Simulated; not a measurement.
# Rh3BTm, PBE: a self-consistent calculation at fixed positions

Program: an electronic-structure code (development build), plane waves with its own PAW datasets. The cell matches entry 1511316 of the Crystallography Open Database, at 1.041 times its volume per atom.

## Input

Lengths are in Å, energies in eV and positions fractional. Keys for the starting density, mixing and convergence are left out.

```yaml
crystal:
  lattice:
    - [4.18524757, 0.0, 0.0]
    - [0.0, 4.18524757, 0.0]
    - [0.0, 0.0, 4.18524757]
  atoms:
    - { symbol: Rh, position: [0.0, 0.5, 0.5], spin: 1.0 }
    - { symbol: Rh, position: [0.5, 0.0, 0.5], spin: -1.0 }
    - { symbol: Rh, position: [0.5, 0.5, 0.0], spin: 1.0 }
    - { symbol: B, position: [0.5, 0.5, 0.5] }
    - { symbol: Tm, position: [0.0, 0.0, 0.0], spin: -2.0 }
kpoints:
  mp_grid: { grid: [4, 4, 4], shift: [0.5, 0.5, 0.5] }
magnetization:
  spin_polarized: true
scf:
  occupations: { method: gaussian, width: 0.0306 }
hamiltonian:
  pseudopotentials: { kind: paw }
  xc: pbe
basis:
  ecutwfc: 420
```

## Result

- Free energy: -32279.3175 eV per cell, -6455.8635 eV per atom (its zero depends on the PAW datasets)
- Energy extrapolated to zero smearing: -32279.3150 eV per cell
- Valence electrons: 77
- k-points at the start of the run: 32 (the crystal's symmetry wasn't imposed)
- Spin: collinear
- Total spin moment of the cell: about -1.5 μB

Electrons near each atom are the smooth valence density's integral over a sphere (radii in Å: Rh 1.40, B 1.15, Tm 1.40). The spheres may overlap, only waves up to 11 Å⁻¹ are summed, and the values aren't ionic charges. The spin moments are the program's own, from other spheres that don't overlap.

| Atom | Electrons | Spin moment, μB |
|---|---|---|
| Rh 1 | 16.44 | 0.05 |
| Rh 2 | 16.44 | 0.05 |
| Rh 3 | 16.44 | 0.05 |
| B 4 | 3.49 | 0.00 |
| Tm 5 | 20.93 | -1.66 |

Long-wave Fourier components of the smooth valence density, as its integral over the cell times exp(-iG·r), in electrons:

| h k l | d, Å | Re | Im |
|---|---|---|---|
| 0 0 1 | 4.185 | 3.17 | 0.00 |
| 0 1 0 | 4.185 | 3.17 | 0.00 |
| 1 0 0 | 4.185 | 3.17 | 0.00 |
| 0 1 1 | 2.959 | 6.28 | 0.00 |
| 0 1 -1 | 2.959 | 6.28 | 0.00 |
| 1 0 1 | 2.959 | 6.28 | 0.00 |
| 1 0 -1 | 2.959 | 6.28 | 0.00 |
| 1 1 0 | 2.959 | 6.28 | 0.00 |
| 1 -1 0 | 2.959 | 6.28 | 0.00 |
| 1 1 1 | 2.416 | 38.4 | 0.00 |
| 1 1 -1 | 2.416 | 38.4 | 0.00 |
| 1 -1 1 | 2.416 | 38.5 | 0.00 |
| 1 -1 -1 | 2.416 | 38.5 | 0.00 |
| 0 0 2 | 2.093 | 33.9 | 0.00 |

This state isn't known to be the ground state. An open f shell has many self-consistent states, and a run often ends in a higher one.
